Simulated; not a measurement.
# Si2Ru4Ce2, a composed functional: a self-consistent calculation at fixed positions

Program: an electronic-structure code (development build), plane waves with its own PAW datasets. The cell is a known structure type with other elements put in, at an estimated volume. It was generated, and needn't be a real material.

## Input

Lengths are in Å, energies in eV and positions fractional. Keys for the starting density, mixing and convergence are left out.

```yaml
crystal:
  lattice:
    - [4.097881, 0.0, 0.0]
    - [2.048941, -8.989117, 0.0]
    - [0.0, 0.0, -4.124448]
  atoms:
    - { symbol: Si, position: [0.3203, 0.3594, 0.75] }
    - { symbol: Si, position: [0.6797, 0.6406, 0.25] }
    - { symbol: Ru, position: [0.75019, 0.49962, 0.75] }
    - { symbol: Ru, position: [0.24981, 0.50038, 0.25] }
    - { symbol: Ce, position: [0.09897, 0.80206, 0.75] }
    - { symbol: Ce, position: [0.90103, 0.19794, 0.25] }
    - { symbol: Ru, position: [0.45339, 0.09322, 0.75] }
    - { symbol: Ru, position: [0.54661, 0.90678, 0.25] }
kpoints:
  mp_grid: { grid: [5, 2, 5], shift: [0.5, 0.5, 0.5] }
magnetization:
  spin_polarized: false
scf:
  occupations: { method: gaussian, width: 0.0399 }
  lower_state_search: standard
hamiltonian:
  pseudopotentials: { kind: paw }
  xc: { exchange: r2scan, correlation: pbe }
basis:
  ecutwfc: 500
```

## Result

- Free energy: -38020.4973 eV per cell, -4752.5622 eV per atom (its zero depends on the PAW datasets)
- Energy extrapolated to zero smearing: -38020.4910 eV per cell
- Valence electrons: 96
- k-points at the start of the run: 15
- Spin: not polarised

Electrons near each atom are the smooth valence density's integral over a sphere (radii in Å: Si 1.40, Ru 1.40, Ce 1.40). The spheres may overlap, only waves up to 11 Å⁻¹ are summed, and the values aren't ionic charges.

| Atom | Electrons |
|---|---|
| Si 1 | 4.00 |
| Si 2 | 4.00 |
| Ru 3 | 15.39 |
| Ru 4 | 15.39 |
| Ce 5 | 9.26 |
| Ce 6 | 9.26 |
| Ru 7 | 15.24 |
| Ru 8 | 15.24 |

Long-wave Fourier components of the smooth valence density, as its integral over the cell times exp(-iG·r), in electrons:

| h k l | d, Å | Re | Im |
|---|---|---|---|
| 0 1 0 | 8.989 | -2.66 | 0.00 |
| 0 2 0 | 4.495 | 22.3 | 0.00 |
| 1 0 0 | 3.995 | -13.7 | 0.00 |
| 1 1 0 | 3.995 | -13.7 | 0.00 |
| 0 1 1 | 3.749 | 3.90 | 0.00 |
| 0 1 -1 | 3.749 | -3.90 | 0.00 |
| 1 -1 0 | 3.383 | -14.0 | 0.00 |
| 1 2 0 | 3.383 | -14.0 | 0.00 |
| 0 2 1 | 3.039 | 10.2 | 0.00 |
| 0 2 -1 | 3.039 | -10.2 | 0.00 |
| 0 3 0 | 2.996 | -28.7 | 0.00 |
| 1 0 1 | 2.870 | -6.66 | 0.00 |
| 1 0 -1 | 2.870 | 6.66 | 0.00 |
| 1 1 1 | 2.870 | 6.66 | 0.00 |

This state isn't known to be the ground state.
